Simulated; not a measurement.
# Mg2H2S8Tl, r2SCAN: a self-consistent calculation at fixed positions

Program: an electronic-structure code (development build), plane waves with its own PAW datasets. The cell is a crystal's, with a point defect. It was generated, and needn't be a real material.

## Input

Lengths are in Å, energies in eV and positions fractional. Keys for the starting density, mixing and convergence are left out.

```yaml
crystal:
  lattice:
    - [5.890949, 0.00763, -0.004524]
    - [0.009234, 7.103219, 0.017398]
    - [-0.094621, 0.01502, 6.184965]
  atoms:
    - { symbol: Mg, position: [0.494565, 0.674918, 0.255695] }
    - { symbol: Mg, position: [0.502283, 0.318571, 0.75685] }
    - { symbol: H, position: [0.998462, 0.185604, 0.254828] }
    - { symbol: H, position: [0.011296, 0.815094, 0.747452] }
    - { symbol: S, position: [0.215274, 0.109817, 0.935561] }
    - { symbol: S, position: [0.78347, 0.109394, 0.56629] }
    - { symbol: S, position: [0.779186, 0.893035, 0.058359] }
    - { symbol: S, position: [0.213188, 0.893095, 0.438031] }
    - { symbol: S, position: [0.259826, 0.372674, 0.394477] }
    - { symbol: S, position: [0.739565, 0.378045, 0.100093] }
    - { symbol: S, position: [0.744017, 0.627479, 0.605868] }
    - { symbol: S, position: [0.258137, 0.626882, 0.897219] }
    - { symbol: Tl, position: [0.071688, 0.601286, 0.169555] }
kpoints:
  mp_grid: { grid: [3, 3, 3], shift: [0.0, 0.5, 0.0] }
magnetization:
  spin_polarized: false
scf:
  occupations: { method: methfessel_paxton, width: 0.0888 }
  lower_state_search: "off"
hamiltonian:
  pseudopotentials: { kind: paw }
  xc: r2scan
basis:
  ecutwfc: 500
```

## Result

- Free energy: -22580.6656 eV per cell, -1736.9743 eV per atom (its zero depends on the PAW datasets)
- Energy extrapolated to zero smearing: -22580.6651 eV per cell
- Valence electrons: 83
- k-points at the start of the run: 14
- Spin: not polarised

Electrons near each atom are the smooth valence density's integral over a sphere (radii in Å: Mg 1.40, H 0.66, S 1.32, Tl 1.40). The spheres may overlap, only waves up to 11 Å⁻¹ are summed, and the values aren't ionic charges.

| Atom | Electrons |
|---|---|
| Mg 1 | 9.03 |
| Mg 2 | 8.91 |
| H 3 | 0.37 |
| H 4 | 0.38 |
| S 5 | 4.91 |
| S 6 | 4.88 |
| S 7 | 4.98 |
| S 8 | 5.00 |
| S 9 | 5.22 |
| S 10 | 5.15 |
| S 11 | 5.00 |
| S 12 | 5.64 |
| Tl 13 | 11.82 |

Long-wave Fourier components of the smooth valence density, as its integral over the cell times exp(-iG·r), in electrons:

| h k l | d, Å | Re | Im |
|---|---|---|---|
| 0 1 0 | 7.103 | -14.8 | 6.54 |
| 0 0 1 | 6.185 | 5.51 | -9.10 |
| 1 0 0 | 5.890 | -3.32 | -4.82 |
| 0 1 1 | 4.676 | 11.3 | 9.44 |
| 0 1 -1 | 4.653 | -19.2 | -4.96 |
| 1 1 0 | 4.540 | 6.88 | 8.53 |
| 1 -1 0 | 4.528 | 1.37 | -1.87 |
| 1 0 -1 | 4.300 | 7.80 | 5.22 |
| 1 0 1 | 4.231 | -0.42 | -8.69 |
| 1 -1 -1 | 3.681 | -16.7 | -7.86 |
| 1 1 -1 | 3.676 | 5.44 | 1.06 |
| 1 1 1 | 3.644 | -9.12 | 6.93 |
| 1 -1 1 | 3.627 | 8.67 | 5.59 |
| 0 2 0 | 3.552 | -5.30 | -8.01 |

This state isn't known to be the ground state.
